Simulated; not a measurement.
# Pt4Ga6, PBE: a self-consistent calculation at fixed positions

Program: an electronic-structure code (development build), plane waves with its own PAW datasets. The cell is a crystal's, with a point defect. It was generated, and needn't be a real material.

## Input

Lengths are in Å, energies in eV and positions fractional. Keys for the starting density, mixing and convergence are left out.

```yaml
crystal:
  lattice:
    - [6.41634, 3.585877, -0.055257]
    - [-2.192004, 3.678063, 0.0045]
    - [-0.036605, -0.014768, 5.246484]
  atoms:
    - { symbol: Pt, position: [0.144432, 0.544452, 0.141032] }
    - { symbol: Pt, position: [0.616862, 0.995391, 0.165482] }
    - { symbol: Pt, position: [0.328404, 0.97761, 0.847156] }
    - { symbol: Ga, position: [0.844604, 0.581736, 0.848145] }
    - { symbol: Ga, position: [0.015772, 0.949272, 0.036756] }
    - { symbol: Ga, position: [0.517322, 0.502565, 0.996038] }
    - { symbol: Ga, position: [0.170231, 0.497313, 0.591321] }
    - { symbol: Ga, position: [0.656926, 0.966637, 0.640521] }
    - { symbol: Pt, position: [0.305704, 0.954909, 0.373688] }
    - { symbol: Ga, position: [0.824073, 0.513594, 0.336266] }
kpoints:
  mp_grid: { grid: [3, 4, 4], shift: [0.5, 0.5, 0.0] }
magnetization:
  spin_polarized: false
scf:
  occupations: { method: fermi_dirac }
  lower_state_search: "off"
hamiltonian:
  pseudopotentials: { kind: paw }
  xc: pbe
basis:
  ecutwfc: 420
```

## Result

- Free energy: -72788.8903 eV per cell, -7278.8890 eV per atom (its zero depends on the PAW datasets)
- Energy extrapolated to zero smearing: -72788.8069 eV per cell
- Valence electrons: 150
- k-points at the start of the run: 24
- Spin: not polarised

Electrons near each atom are the smooth valence density's integral over a sphere (radii in Å: Pt 1.40, Ga 1.40). The spheres may overlap, only waves up to 11 Å⁻¹ are summed, and the values aren't ionic charges.

| Atom | Electrons |
|---|---|
| Pt 1 | 17.61 |
| Pt 2 | 17.29 |
| Pt 3 | 17.28 |
| Ga 4 | 12.45 |
| Ga 5 | 12.99 |
| Ga 6 | 12.37 |
| Ga 7 | 12.25 |
| Ga 8 | 12.12 |
| Pt 9 | 17.32 |
| Ga 10 | 12.11 |

Long-wave Fourier components of the smooth valence density, as its integral over the cell times exp(-iG·r), in electrons:

| h k l | d, Å | Re | Im |
|---|---|---|---|
| 1 0 0 | 7.347 | -4.20 | -11.5 |
| 0 0 1 | 5.246 | 21.5 | -11.1 |
| 1 0 -1 | 4.300 | 0.77 | 5.87 |
| 0 1 0 | 4.280 | 7.09 | 21.8 |
| 1 0 1 | 4.239 | -0.89 | -0.85 |
| 1 -1 0 | 3.744 | -28.7 | -10.5 |
| 2 0 0 | 3.674 | -18.0 | -10.7 |
| 1 1 0 | 3.654 | -26.2 | -0.97 |
| 0 1 1 | 3.319 | -1.09 | 6.36 |
| 0 1 -1 | 3.313 | -0.92 | 3.88 |
| 1 -1 -1 | 3.061 | 14.5 | -17.4 |
| 1 -1 1 | 3.034 | 16.3 | 0.38 |
| 2 0 -1 | 3.030 | 36.7 | 0.47 |
| 1 1 -1 | 3.007 | 12.2 | 7.61 |

This state isn't known to be the ground state.
